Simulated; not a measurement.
# Sn2I6, PBE with spin-orbit coupling: a self-consistent calculation at fixed positions

Program: an electronic-structure code (development build), plane waves with its own PAW datasets. The cell is a known structure type with other elements put in, at an estimated volume. It was generated, and needn't be a real material.

## Input

Lengths are in Å, energies in eV and positions fractional. Keys for the starting density, mixing and convergence are left out.

```yaml
crystal:
  lattice:
    - [3.709706, 6.4254, 0.0]
    - [-3.709706, 6.4254, 0.0]
    - [0.0, -4.2836, 6.910241]
  atoms:
    - { symbol: Sn, position: [0.182, 0.182, 0.546] }
    - { symbol: Sn, position: [0.818, 0.818, 0.454] }
    - { symbol: I, position: [0.422, 0.0785, 0.2415] }
    - { symbol: I, position: [0.741, 0.422, 0.2415] }
    - { symbol: I, position: [0.0785, 0.741, 0.2415] }
    - { symbol: I, position: [0.578, 0.9215, 0.7585] }
    - { symbol: I, position: [0.259, 0.578, 0.7585] }
    - { symbol: I, position: [0.9215, 0.259, 0.7585] }
kpoints:
  mp_grid: { grid: [3, 3, 3], shift: [0.0, 0.0, 0.5] }
magnetization:
  noncollinear: true
  spin_orbit: true
scf:
  occupations: { method: fermi_dirac }
hamiltonian:
  pseudopotentials: { kind: paw_fr }
  xc: pbe
basis:
  ecutwfc: 420
```

## Result

- Free energy: -57151.2580 eV per cell, -7143.9072 eV per atom (its zero depends on the PAW datasets)
- Energy extrapolated to zero smearing: -57151.1690 eV per cell
- Valence electrons: 130
- k-points at the start of the run: 27 (the crystal's symmetry wasn't imposed)
- Spin: spinor wavefunctions, with every site's spin moment under 0.01 μB

Electrons near each atom are the smooth valence density's integral over a sphere (radii in Å: Sn 1.40, I 1.40). The spheres may overlap, only waves up to 11 Å⁻¹ are summed, and the values aren't ionic charges.

| Atom | Electrons |
|---|---|
| Sn 1 | 12.08 |
| Sn 2 | 12.08 |
| I 3 | 15.05 |
| I 4 | 15.05 |
| I 5 | 15.05 |
| I 6 | 15.05 |
| I 7 | 15.05 |
| I 8 | 15.05 |

Long-wave Fourier components of the smooth valence density, as its integral over the cell times exp(-iG·r), in electrons:

| h k l | d, Å | Re | Im |
|---|---|---|---|
| 0 0 1 | 6.910 | -18.6 | 0.00 |
| 1 1 -1 | 6.137 | 8.07 | 0.00 |
| 0 1 0 | 6.137 | 8.07 | 0.00 |
| 1 0 0 | 6.137 | 8.07 | 0.00 |
| 1 1 0 | 5.461 | -16.5 | 0.00 |
| 0 1 -1 | 5.461 | -16.5 | 0.00 |
| 1 0 -1 | 5.461 | -16.5 | 0.00 |
| 1 1 -2 | 4.034 | -1.37 | 0.00 |
| 0 1 1 | 4.034 | -1.37 | 0.00 |
| 1 0 1 | 4.034 | -1.37 | 0.00 |
| 1 2 -1 | 3.710 | -16.5 | 0.00 |
| 2 1 -1 | 3.710 | -16.5 | 0.00 |
| 1 -1 0 | 3.710 | -16.5 | 0.00 |
| 1 1 1 | 3.484 | 16.3 | 0.00 |

This state isn't known to be the ground state.
